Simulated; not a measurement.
# MnO3Ca2, a composed functional: a self-consistent calculation at fixed positions

Program: an electronic-structure code (development build), plane waves with its own PAW datasets. The cell is a known structure type with other elements put in, at an estimated volume. It was generated, and needn't be a real material.

## Input

Lengths are in Å, energies in eV and positions fractional. Keys for the starting density, mixing and convergence are left out.

```yaml
crystal:
  lattice:
    - [2.439892, 2.300733, 0.0]
    - [2.439892, -2.300733, 0.0]
    - [1.549944, 0.0, -10.836241]
  atoms:
    - { symbol: Mn, position: [0.702, 0.702, 0.495], spin: 4.5 }
    - { symbol: O, position: [0.183, 0.183, 0.503] }
    - { symbol: O, position: [0.837, 0.837, 0.323] }
    - { symbol: Ca, position: [0.312, 0.312, 0.273] }
    - { symbol: Ca, position: [0.182, 0.182, 0.719] }
    - { symbol: O, position: [0.718, 0.718, 0.662] }
kpoints:
  mp_grid: { grid: [3, 3, 1], shift: [0, 0, 0] }
magnetization:
  spin_polarized: true
scf:
  occupations: { method: fermi_dirac, width: 0.0932 }
hamiltonian:
  pseudopotentials: { kind: paw }
  xc: { exchange: pbe, correlation: pbe, exx: { coeff: 0.164 } }
total_charge: -2
basis:
  ecutwfc: 420
```

## Result

The hybrid ran on the mesh above. Its free energy and density were then corrected to a 5×5×2 mesh, by adding the change that a PBE run showed between the two meshes.

- Free energy: -9226.9667 eV per cell, -1537.8278 eV per atom (its zero depends on the PAW datasets)
- Valence electrons: 55
- k-points at the start of the run: 4
- Spin: collinear
- Total spin moment of the cell: about 4.5 μB

Electrons near each atom are the smooth valence density's integral over a sphere (radii in Å: Mn 1.40, O 0.95, Ca 1.40). The spheres may overlap, only waves up to 11 Å⁻¹ are summed, and the values aren't ionic charges. The spin moments are the program's own, from other spheres that don't overlap.

| Atom | Electrons | Spin moment, μB |
|---|---|---|
| Mn 1 | 14.87 | 3.68 |
| O 2 | 5.69 | 0.21 |
| O 3 | 5.78 | 0.04 |
| Ca 4 | 8.64 | 0.00 |
| Ca 5 | 8.63 | -0.01 |
| O 6 | 5.80 | 0.04 |

Long-wave Fourier components of the smooth valence density, as its integral over the cell times exp(-iG·r), in electrons:

| h k l | d, Å | Re | Im |
|---|---|---|---|
| 0 0 1 | 10.836 | -29.2 | -0.68 |
| 0 0 2 | 5.418 | -1.99 | -0.71 |
| 0 0 3 | 3.612 | -0.01 | 1.12 |
| 0 1 0 | 3.332 | 0.52 | 3.82 |
| 1 0 0 | 3.332 | 0.52 | 3.82 |
| 0 1 1 | 3.276 | 0.42 | -6.64 |
| 1 0 1 | 3.276 | 0.42 | -6.64 |
| 0 1 -1 | 3.101 | 0.54 | -9.77 |
| 1 0 -1 | 3.101 | 0.54 | -9.77 |
| 0 1 2 | 2.970 | -2.67 | 11.8 |
| 1 0 2 | 2.970 | -2.67 | 11.8 |
| 0 1 -2 | 2.722 | -1.94 | 9.34 |
| 1 0 -2 | 2.722 | -1.94 | 9.34 |
| 0 0 4 | 2.709 | 18.2 | 1.02 |

This state isn't known to be the ground state.
